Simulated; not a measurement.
# IrLa2In8, a composed functional: a self-consistent calculation at fixed positions

Program: an electronic-structure code (development build), plane waves with its own PAW datasets. The cell is a slab in vacuum. It was generated, and needn't be a real material.

## Input

Lengths are in Å, energies in eV and positions fractional. Keys for the starting density, mixing and convergence are left out.

```yaml
crystal:
  lattice:
    - [16.102203, 0.0, 0.0]
    - [0.009055, -4.785957, 0.0]
    - [0.0, 0.0, 16.395389]
  atoms:
    - { symbol: Ir, position: [0.487492, 0.006175, 0.018865] }
    - { symbol: La, position: [0.695803, 0.01276, 0.162772] }
    - { symbol: La, position: [0.120096, 0.00945, 0.110133] }
    - { symbol: In, position: [0.904227, 0.991854, 0.123922] }
    - { symbol: In, position: [0.992313, 0.53783, 0.022126] }
    - { symbol: In, position: [0.565114, 0.526773, 0.070212] }
    - { symbol: In, position: [0.472957, 0.008349, 0.185793] }
    - { symbol: In, position: [0.229889, 0.505051, 0.193003] }
    - { symbol: In, position: [0.34135, 0.045112, 0.081944] }
    - { symbol: In, position: [0.764233, 0.502119, 0.043712] }
    - { symbol: In, position: [0.010565, 0.554916, 0.226242] }
kpoints:
  mp_grid: { grid: [2, 4, 1], shift: [0.0, 0.0, 0.0] }
magnetization:
  spin_polarized: false
scf:
  occupations: { method: fermi_dirac }
  lower_state_search: "off"
hamiltonian:
  pseudopotentials: { kind: paw }
  xc:
    exchange: { pbe: { weight: 1.0, kappa: 0.644, mu: 0.2348 } }
    correlation: pbe
basis:
  ecutwfc: 420
```

## Result

- Free energy: -69312.4694 eV per cell, -6301.1336 eV per atom (its zero depends on the PAW datasets)
- Energy extrapolated to zero smearing: -69312.2540 eV per cell
- Valence electrons: 143
- k-points at the start of the run: 6
- Spin: not polarised

Electrons near each atom are the smooth valence density's integral over a sphere (radii in Å: Ir 1.40, La 1.40, In 1.40). The spheres may overlap, only waves up to 11 Å⁻¹ are summed, and the values aren't ionic charges.

| Atom | Electrons |
|---|---|
| Ir 1 | 15.76 |
| La 2 | 8.15 |
| La 3 | 8.17 |
| In 4 | 11.37 |
| In 5 | 11.34 |
| In 6 | 11.40 |
| In 7 | 11.42 |
| In 8 | 11.34 |
| In 9 | 11.47 |
| In 10 | 11.34 |
| In 11 | 11.31 |

Long-wave Fourier components of the smooth valence density, as its integral over the cell times exp(-iG·r), in electrons:

| h k l | d, Å | Re | Im |
|---|---|---|---|
| 0 0 1 | 16.395 | 98.0 | -79.6 |
| 1 0 0 | 16.102 | -4.95 | 0.58 |
| 1 0 1 | 11.488 | -15.8 | 2.64 |
| 1 0 -1 | 11.488 | -4.81 | 9.53 |
| 0 0 2 | 8.198 | 19.8 | -81.9 |
| 2 0 0 | 8.051 | 28.2 | 3.47 |
| 1 0 2 | 7.305 | -14.5 | 17.3 |
| 1 0 -2 | 7.305 | -14.7 | 9.12 |
| 2 0 1 | 7.227 | 19.6 | -4.47 |
| 2 0 -1 | 7.227 | 21.3 | 15.1 |
| 2 0 2 | 5.744 | 13.6 | 1.63 |
| 2 0 -2 | 5.744 | 8.60 | 12.0 |
| 0 0 3 | 5.465 | -9.72 | -35.3 |
| 3 0 0 | 5.367 | -2.93 | -0.29 |

This state isn't known to be the ground state.
